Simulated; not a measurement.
# Au2Fe4Te6, r2SCAN: a self-consistent calculation at fixed positions

Program: an electronic-structure code (development build), plane waves with its own PAW datasets. The cell is a known structure type with other elements put in, at an estimated volume. It was generated, and needn't be a real material.

## Input

Lengths are in Å, energies in eV and positions fractional. Keys for the starting density, mixing and convergence are left out.

```yaml
crystal:
  lattice:
    - [4.617418, 5.897742, 0.0]
    - [4.617418, -5.897742, 0.0]
    - [0.0, 0.0, -5.557619]
  atoms:
    - { symbol: Au, position: [0.6859, 0.3141, 0.75] }
    - { symbol: Au, position: [0.3141, 0.6859, 0.25] }
    - { symbol: Fe, position: [0.8464, 0.8464, 0.0] }
    - { symbol: Fe, position: [0.1536, 0.1536, 0.5] }
    - { symbol: Fe, position: [0.1536, 0.1536, 0.0] }
    - { symbol: Fe, position: [0.8464, 0.8464, 0.5] }
    - { symbol: Te, position: [0.5842, 0.8306, 0.75] }
    - { symbol: Te, position: [0.4158, 0.1694, 0.25] }
    - { symbol: Te, position: [0.8306, 0.5842, 0.25] }
    - { symbol: Te, position: [0.1694, 0.4158, 0.75] }
    - { symbol: Te, position: [0.1147, 0.8853, 0.75] }
    - { symbol: Te, position: [0.8853, 0.1147, 0.25] }
kpoints:
  mp_grid: { grid: [3, 3, 3], shift: [0.5, 0.5, 0.5] }
magnetization:
  spin_polarized: false
scf:
  occupations: { method: gaussian, width: 0.043 }
  lower_state_search: "off"
hamiltonian:
  pseudopotentials: { kind: paw }
  xc: r2scan
basis:
  ecutwfc: 500
```

## Result

- Free energy: -86232.7344 eV per cell, -7186.0612 eV per atom (its zero depends on the PAW datasets)
- Energy extrapolated to zero smearing: -86232.7309 eV per cell
- Valence electrons: 198
- k-points at the start of the run: 8
- Spin: not polarised

Electrons near each atom are the smooth valence density's integral over a sphere (radii in Å: Au 1.40, Fe 1.40, Te 1.40). The spheres may overlap, only waves up to 11 Å⁻¹ are summed, and the values aren't ionic charges.

| Atom | Electrons |
|---|---|
| Au 1 | 17.63 |
| Au 2 | 17.63 |
| Fe 3 | 16.20 |
| Fe 4 | 16.20 |
| Fe 5 | 16.20 |
| Fe 6 | 16.20 |
| Te 7 | 14.14 |
| Te 8 | 14.14 |
| Te 9 | 14.14 |
| Te 10 | 14.14 |
| Te 11 | 14.42 |
| Te 12 | 14.42 |

Long-wave Fourier components of the smooth valence density, as its integral over the cell times exp(-iG·r), in electrons:

| h k l | d, Å | Re | Im |
|---|---|---|---|
| 0 1 0 | 7.271 | 31.2 | 0.00 |
| 1 0 0 | 7.271 | 31.2 | 0.00 |
| 1 -1 0 | 5.898 | 39.8 | 0.00 |
| 1 1 0 | 4.617 | -6.45 | 0.00 |
| 0 1 1 | 4.416 | 2.86 | 0.00 |
| 0 1 -1 | 4.416 | -2.86 | 0.00 |
| 1 0 1 | 4.416 | -2.86 | 0.00 |
| 1 0 -1 | 4.416 | 2.86 | 0.00 |
| 1 -1 1 | 4.045 | -2.39 | 0.00 |
| 1 -1 -1 | 4.045 | 2.39 | 0.00 |
| 0 2 0 | 3.636 | -34.7 | 0.00 |
| 2 0 0 | 3.636 | -34.7 | 0.00 |
| 1 -2 0 | 3.618 | 49.8 | 0.00 |
| 2 -1 0 | 3.618 | 49.8 | 0.00 |

This state isn't known to be the ground state.
